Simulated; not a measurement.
# ZrK2B2O6, PBE: a self-consistent calculation at fixed positions

Program: an electronic-structure code (development build), plane waves with its own PAW datasets. The cell is strained, with displaced atoms. It was generated, and needn't be a real material.

## Input

Lengths are in Å, energies in eV and positions fractional. Keys for the starting density, mixing and convergence are left out.

```yaml
crystal:
  lattice:
    - [2.612368, 4.656776, -0.023443]
    - [-2.731872, 4.725772, 0.016427]
    - [-0.004233, -3.131994, 5.868519]
  atoms:
    - { symbol: Zr, position: [0.011316, 0.966889, 0.987403] }
    - { symbol: K, position: [0.224326, 0.215624, 0.631341] }
    - { symbol: K, position: [0.741182, 0.827248, 0.385679] }
    - { symbol: B, position: [0.450572, 0.369602, 0.242781] }
    - { symbol: B, position: [0.582643, 0.572868, 0.767923] }
    - { symbol: O, position: [0.272233, 0.261308, 0.212256] }
    - { symbol: O, position: [0.704607, 0.258549, 0.210113] }
    - { symbol: O, position: [0.234157, 0.707156, 0.232974] }
    - { symbol: O, position: [0.309772, 0.716363, 0.797856] }
    - { symbol: O, position: [0.719158, 0.7528, 0.769419] }
    - { symbol: O, position: [0.752702, 0.279966, 0.777514] }
kpoints:
  mp_grid: { grid: [4, 4, 3], shift: [0.0, 0.0, 0.0] }
magnetization:
  spin_polarized: false
scf:
  occupations: { method: fermi_dirac }
  lower_state_search: "off"
hamiltonian:
  pseudopotentials: { kind: paw }
  xc: pbe
basis:
  ecutwfc: 420
```

## Result

- Free energy: -10987.7595 eV per cell, -998.8872 eV per atom (its zero depends on the PAW datasets)
- Energy extrapolated to zero smearing: -10987.7595 eV per cell
- Valence electrons: 72
- k-points at the start of the run: 26
- Spin: not polarised

Electrons near each atom are the smooth valence density's integral over a sphere (radii in Å: Zr 1.40, K 1.40, B 1.15, O 0.95). The spheres may overlap, only waves up to 11 Å⁻¹ are summed, and the values aren't ionic charges.

| Atom | Electrons |
|---|---|
| Zr 1 | 10.09 |
| K 2 | 7.88 |
| K 3 | 7.89 |
| B 4 | 5.77 |
| B 5 | 5.11 |
| O 6 | 5.95 |
| O 7 | 5.99 |
| O 8 | 5.70 |
| O 9 | 5.97 |
| O 10 | 5.79 |
| O 11 | 5.86 |

Long-wave Fourier components of the smooth valence density, as the integral over the cell of the density times exp(-iG·r), in electrons:

| h k l | d, Å | Re | Im |
|---|---|---|---|
| 0 0 1 | 5.866 | 5.83 | 1.16 |
| 0 1 0 | 4.550 | 5.54 | 0.35 |
| 1 1 -1 | 4.534 | 5.62 | 0.53 |
| 1 0 0 | 4.428 | 0.83 | -0.05 |
| 1 1 0 | 4.136 | 7.64 | 2.89 |
| 0 1 -1 | 4.121 | 7.29 | 1.47 |
| 1 0 -1 | 4.094 | 9.40 | -2.08 |
| 0 1 1 | 3.230 | -1.32 | 0.13 |
| 1 1 -2 | 3.212 | -1.71 | -3.29 |
| 1 0 1 | 3.155 | 0.99 | -0.79 |
| 0 0 2 | 2.933 | -21.0 | 1.00 |
| 1 1 1 | 2.813 | 23.8 | 0.81 |
| 1 0 -2 | 2.812 | 20.9 | 0.50 |
| 0 1 -2 | 2.800 | 24.4 | 0.69 |

This state isn't known to be the ground state.
